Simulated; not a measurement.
# IrCd2Na3O5, a composed functional: a self-consistent calculation at fixed positions

Program: an electronic-structure code (development build), plane waves with its own PAW datasets. The cell is a crystal's, with a point defect. It was generated, and needn't be a real material.

## Input

Lengths are in Å, energies in eV and positions fractional. Keys for the starting density, mixing and convergence are left out.

```yaml
crystal:
  lattice:
    - [2.713941, 4.707302, 0.005343]
    - [2.766652, -4.737814, 0.029113]
    - [1.84603, 0.002535, -5.239821]
  atoms:
    - { symbol: Ir, position: [0.009372, 0.99824, 0.002366] }
    - { symbol: Cd, position: [0.656157, 0.322296, 0.006822] }
    - { symbol: Cd, position: [0.339367, 0.659494, 0.980974] }
    - { symbol: Na, position: [0.480187, 0.506318, 0.50102] }
    - { symbol: Na, position: [0.810242, 0.154291, 0.475764] }
    - { symbol: Na, position: [0.209611, 0.8491, 0.485513] }
    - { symbol: O, position: [0.049617, 0.328106, 0.782799] }
    - { symbol: O, position: [0.352212, 0.030076, 0.783655] }
    - { symbol: O, position: [0.945846, 0.661328, 0.173546] }
    - { symbol: O, position: [0.770729, 0.755325, 0.795753] }
    - { symbol: O, position: [0.21639, 0.209136, 0.214841] }
kpoints:
  mp_grid: { grid: [4, 4, 4], shift: [0.5, 0.5, 0.5] }
magnetization:
  spin_polarized: false
scf:
  occupations: { method: fermi_dirac }
  lower_state_search: "off"
hamiltonian:
  pseudopotentials: { kind: paw }
  xc: { exchange: r2scan, correlation: pbesol }
total_charge: -2
basis:
  ecutwfc: 500
```

## Result

- Free energy: -35811.3858 eV per cell, -3255.5805 eV per atom (its zero depends on the PAW datasets)
- Energy extrapolated to zero smearing: -35811.3833 eV per cell
- Valence electrons: 116
- k-points at the start of the run: 32
- Spin: not polarised

Electrons near each atom are the smooth valence density's integral over a sphere (radii in Å: Ir 1.40, Cd 1.40, Na 1.40, O 0.95). The spheres may overlap, only waves up to 11 Å⁻¹ are summed, and the values aren't ionic charges.

| Atom | Electrons |
|---|---|
| Ir 1 | 17.46 |
| Cd 2 | 19.05 |
| Cd 3 | 19.12 |
| Na 4 | 8.53 |
| Na 5 | 8.55 |
| Na 6 | 8.66 |
| O 7 | 5.88 |
| O 8 | 5.85 |
| O 9 | 5.97 |
| O 10 | 5.83 |
| O 11 | 5.88 |

Long-wave Fourier components of the smooth valence density, as its integral over the cell times exp(-iG·r), in electrons:

| h k l | d, Å | Re | Im |
|---|---|---|---|
| 0 0 1 | 5.251 | 32.5 | 5.00 |
| 1 -1 0 | 4.722 | 2.60 | -3.99 |
| 0 1 0 | 4.565 | -0.14 | -1.57 |
| 1 0 0 | 4.519 | 1.23 | -6.25 |
| 0 1 1 | 4.067 | -7.39 | 2.04 |
| 1 0 1 | 4.048 | 0.94 | -3.90 |
| 1 -1 1 | 3.520 | -5.88 | -5.73 |
| 1 -1 -1 | 3.503 | 6.41 | -2.39 |
| 0 1 -1 | 3.042 | -1.85 | -1.38 |
| 1 0 -1 | 3.023 | 0.37 | 4.26 |
| 1 -2 0 | 2.705 | 8.48 | -7.87 |
| 1 1 1 | 2.699 | 16.2 | -2.44 |
| 2 -1 0 | 2.676 | 16.3 | 1.39 |
| 0 0 2 | 2.626 | 33.7 | 4.75 |

This state isn't known to be the ground state.
